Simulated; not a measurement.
# Ir4Pr2, r2SCAN +U with spin-orbit coupling: a self-consistent calculation at fixed positions

Program: an electronic-structure code (development build), plane waves with its own PAW datasets. The cell is a known structure type with other elements put in, then strained and with its atoms displaced. It was generated, and needn't be a real material.

## Input

Lengths are in Å, energies in eV and positions fractional. Keys for the starting density, mixing and convergence are left out.

```yaml
crystal:
  lattice:
    - [-0.015646, 3.805903, 3.794799]
    - [3.784864, 0.000966, 3.778187]
    - [3.79164, 3.796068, -0.005811]
  atoms:
    - { symbol: Ir, position: [0.620855, 0.609826, 0.621391] }
    - { symbol: Ir, position: [0.131055, 0.621718, 0.62578] }
    - { symbol: Ir, position: [0.619715, 0.634903, 0.132175] }
    - { symbol: Ir, position: [0.613189, 0.145396, 0.628308] }
    - { symbol: Pr, position: [0.984089, 0.019287, 0.036286] }
    - { symbol: Pr, position: [0.251691, 0.238441, 0.258598] }
kpoints:
  mp_grid: { grid: [4, 4, 4], shift: [0.5, 0.5, 0.5] }
magnetization:
  noncollinear: true
  spin_orbit: true
scf:
  occupations: { method: fermi_dirac, width: 0.1443 }
hamiltonian:
  pseudopotentials: { kind: paw_fr }
  xc: r2scan
  hubbard:
    projectors: all-electron-ortho-atomic
    sites: [{ species: Ir, l: d, u_eff: 2.17 }]
basis:
  ecutwfc: 500
```

## Result

- Free energy: -61558.3424 eV per cell, -10259.7237 eV per atom (its zero depends on the PAW datasets)
- Energy extrapolated to zero smearing: -61557.7921 eV per cell
- Valence electrons: 94
- k-points at the start of the run: 32
- Spin: spinor wavefunctions, with every site's spin moment under 0.01 μB

Electrons near each atom are the smooth valence density's integral over a sphere (radii in Å: Ir 1.40, Pr 1.40). The spheres may overlap, only waves up to 11 Å⁻¹ are summed, and the values aren't ionic charges.

| Atom | Electrons |
|---|---|
| Ir 1 | 16.26 |
| Ir 2 | 16.22 |
| Ir 3 | 16.23 |
| Ir 4 | 16.27 |
| Pr 5 | 10.52 |
| Pr 6 | 10.52 |

Eigenvalues of the Hubbard occupation matrices (spin and orbital together):

- Ir 1 5d: 0.71 0.71 0.72 0.72 0.79 0.79 0.85 0.85 0.89 0.89
- Ir 2 5d: 0.71 0.71 0.72 0.72 0.79 0.79 0.85 0.85 0.89 0.89
- Ir 3 5d: 0.71 0.71 0.73 0.73 0.79 0.79 0.85 0.85 0.89 0.89
- Ir 4 5d: 0.71 0.71 0.73 0.73 0.79 0.79 0.85 0.85 0.89 0.89

Long-wave Fourier components of the smooth valence density, as the integral over the cell of the density times exp(-iG·r), in electrons:

| h k l | d, Å | Re | Im |
|---|---|---|---|
| 1 0 0 | 4.399 | -11.8 | 9.39 |
| 0 0 1 | 4.383 | -11.2 | 7.84 |
| 1 1 1 | 4.375 | -13.4 | -9.38 |
| 0 1 0 | 4.373 | -11.3 | 7.47 |
| 1 0 1 | 3.800 | 1.85 | -0.45 |
| 0 1 1 | 3.796 | 4.25 | -2.83 |
| 1 1 0 | 3.789 | 1.98 | -0.55 |
| 1 0 -1 | 2.690 | 8.89 | 2.18 |
| 1 -1 0 | 2.689 | 9.16 | -0.41 |
| 2 1 1 | 2.687 | 9.19 | -2.06 |
| 1 1 2 | 2.683 | 8.71 | -3.86 |
| 0 1 -1 | 2.680 | 9.08 | 3.07 |
| 1 2 1 | 2.674 | 9.05 | -2.84 |
| 2 0 1 | 2.295 | 13.3 | 13.9 |

A later search on this cell and these settings reached a lower state, so the state above isn't the ground state. An open f shell has many self-consistent states, and a run often ends in a higher one.
